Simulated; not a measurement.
# H8N4K4, r2SCAN: a self-consistent calculation at fixed positions

Program: an electronic-structure code (development build), plane waves with its own PAW datasets. The cell is a known structure type with other elements put in, at an estimated volume. It was generated, and needn't be a real material.

## Input

Lengths are in Å, energies in eV and positions fractional. Keys for the starting density, mixing and convergence are left out.

```yaml
crystal:
  lattice:
    - [-4.954035, 0.0, 4.462452]
    - [4.954035, 0.0, 4.462452]
    - [0.0, 5.788288, 4.462452]
  atoms:
    - { symbol: H, position: [0.332, 0.412, 0.886] }
    - { symbol: H, position: [0.298, 0.218, 0.114] }
    - { symbol: H, position: [0.588, 0.668, 0.114] }
    - { symbol: H, position: [0.782, 0.702, 0.886] }
    - { symbol: H, position: [0.418, 0.838, 0.614] }
    - { symbol: H, position: [0.452, 0.032, 0.386] }
    - { symbol: H, position: [0.162, 0.582, 0.386] }
    - { symbol: H, position: [0.968, 0.548, 0.614] }
    - { symbol: "N", position: [0.2365, 0.2365, 0.0] }
    - { symbol: "N", position: [0.7635, 0.7635, 0.0] }
    - { symbol: "N", position: [0.5135, 0.0135, 0.5] }
    - { symbol: "N", position: [0.9865, 0.4865, 0.5] }
    - { symbol: K, position: [0.8548, 0.8548, 0.2904] }
    - { symbol: K, position: [0.1452, 0.1452, 0.7096] }
    - { symbol: K, position: [0.8952, 0.3952, 0.2096] }
    - { symbol: K, position: [0.6048, 0.1048, 0.7904] }
kpoints:
  mp_grid: { grid: [3, 3, 3], shift: [0.0, 0.0, 0.5] }
magnetization:
  spin_polarized: false
scf:
  occupations: { method: fermi_dirac, width: 0.0635 }
  lower_state_search: "off"
hamiltonian:
  pseudopotentials: { kind: paw }
  xc: r2scan
basis:
  ecutwfc: 500
```

## Result

- Free energy: -7842.7057 eV per cell, -490.1691 eV per atom (its zero depends on the PAW datasets)
- Energy extrapolated to zero smearing: -7842.7057 eV per cell
- Valence electrons: 64
- k-points at the start of the run: 8
- Spin: not polarised

Electrons near each atom are the smooth valence density's integral over a sphere (radii in Å: H 0.66, N 1.02, K 1.40). The spheres may overlap, only waves up to 11 Å⁻¹ are summed, and the values aren't ionic charges.

| Atom | Electrons |
|---|---|
| H 1 | 0.94 |
| H 2 | 0.94 |
| H 3 | 0.94 |
| H 4 | 0.94 |
| H 5 | 0.94 |
| H 6 | 0.94 |
| H 7 | 0.94 |
| H 8 | 0.94 |
| N 9 | 5.20 |
| N 10 | 5.20 |
| N 11 | 5.20 |
| N 12 | 5.20 |
| K 13 | 7.90 |
| K 14 | 7.90 |
| K 15 | 7.90 |
| K 16 | 7.90 |

Long-wave Fourier components of the smooth valence density, as the integral over the cell of the density times exp(-iG·r), in electrons:

| h k l | d, Å | Re | Im |
|---|---|---|---|
| 0 1 0 | 5.754 | 8.50 | -8.50 |
| 0 1 1 | 5.754 | 8.50 | 8.50 |
| 1 0 0 | 5.754 | 8.50 | 8.50 |
| 1 0 1 | 5.754 | 8.50 | -8.50 |
| 1 -1 1 | 3.764 | 14.5 | 0.00 |
| 1 -1 -1 | 3.764 | 14.5 | 0.00 |
| 1 1 0 | 3.534 | -24.7 | 0.00 |
| 1 1 2 | 3.534 | -24.7 | 0.00 |
| 0 1 2 | 3.335 | -9.61 | 9.61 |
| 0 1 -1 | 3.335 | -9.61 | -9.61 |
| 1 0 2 | 3.335 | -9.61 | -9.61 |
| 1 0 -1 | 3.335 | -9.61 | 9.61 |
| 0 2 1 | 3.316 | 3.93 | 0.00 |
| 2 0 1 | 3.316 | 3.93 | 0.00 |

This state isn't known to be the ground state.
